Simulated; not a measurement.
# Sc4Si4Al2, HSE06: a self-consistent calculation at fixed positions

Program: an electronic-structure code (development build), plane waves with its own PAW datasets. The cell is a known structure type with other elements put in, at an estimated volume. It was generated, and needn't be a real material.

## Input

Lengths are in Å, energies in eV and positions fractional. Keys for the starting density, mixing and convergence are left out.

```yaml
crystal:
  lattice:
    - [6.985538, 0.0, 0.0]
    - [0.0, 6.985538, 0.0]
    - [0.0, 0.0, 3.822395]
  atoms:
    - { symbol: Sc, position: [0.17314, 0.67314, 0.5] }
    - { symbol: Sc, position: [0.32686, 0.17314, 0.5] }
    - { symbol: Sc, position: [0.82686, 0.32686, 0.5] }
    - { symbol: Sc, position: [0.67314, 0.82686, 0.5] }
    - { symbol: Si, position: [0.37478, 0.87478, 0.0] }
    - { symbol: Si, position: [0.12522, 0.37478, 0.0] }
    - { symbol: Si, position: [0.62522, 0.12522, 0.0] }
    - { symbol: Si, position: [0.87478, 0.62522, 0.0] }
    - { symbol: Al, position: [0.0, 0.0, 0.0] }
    - { symbol: Al, position: [0.5, 0.5, 0.0] }
kpoints:
  mp_grid: { grid: [2, 2, 3], shift: [0, 0, 0] }
magnetization:
  spin_polarized: false
scf:
  occupations: { method: fermi_dirac }
hamiltonian:
  pseudopotentials: { kind: paw }
  xc: hse06
basis:
  ecutwfc: 420
```

## Result

The hybrid ran on the mesh above. Its free energy and density were then corrected to a 3×3×5 mesh, by adding the change that a PBE run showed between the two meshes.

- Free energy: -12171.4686 eV per cell, -1217.1469 eV per atom (its zero depends on the PAW datasets)
- Valence electrons: 66
- k-points at the start of the run: 6
- Spin: not polarised

Electrons near each atom are the smooth valence density's integral over a sphere (radii in Å: Sc 1.40, Si 1.40, Al 1.40). The spheres may overlap, only waves up to 11 Å⁻¹ are summed, and the values aren't ionic charges.

| Atom | Electrons |
|---|---|
| Sc 1 | 9.51 |
| Sc 2 | 9.51 |
| Sc 3 | 9.51 |
| Sc 4 | 9.51 |
| Si 5 | 3.47 |
| Si 6 | 3.47 |
| Si 7 | 3.47 |
| Si 8 | 3.47 |
| Al 9 | 1.93 |
| Al 10 | 1.93 |

Long-wave Fourier components of the smooth valence density, as its integral over the cell times exp(-iG·r), in electrons:

| h k l | d, Å | Re | Im |
|---|---|---|---|
| 1 1 0 | 4.939 | -9.29 | 0.00 |
| 1 -1 0 | 4.939 | -9.29 | 0.00 |
| 0 0 1 | 3.822 | -20.6 | 0.00 |
| 0 2 0 | 3.493 | -14.5 | 0.00 |
| 2 0 0 | 3.493 | -14.5 | 0.00 |
| 1 2 0 | 3.124 | -15.3 | 0.00 |
| 1 -2 0 | 3.124 | 15.3 | 0.00 |
| 2 1 0 | 3.124 | 15.3 | 0.00 |
| 2 -1 0 | 3.124 | -15.3 | 0.00 |
| 1 1 1 | 3.023 | 4.22 | 0.00 |
| 1 1 -1 | 3.023 | 4.22 | 0.00 |
| 1 -1 1 | 3.023 | 4.22 | 0.00 |
| 1 -1 -1 | 3.023 | 4.22 | 0.00 |
| 0 2 1 | 2.578 | 12.5 | 0.00 |

This state isn't known to be the ground state.
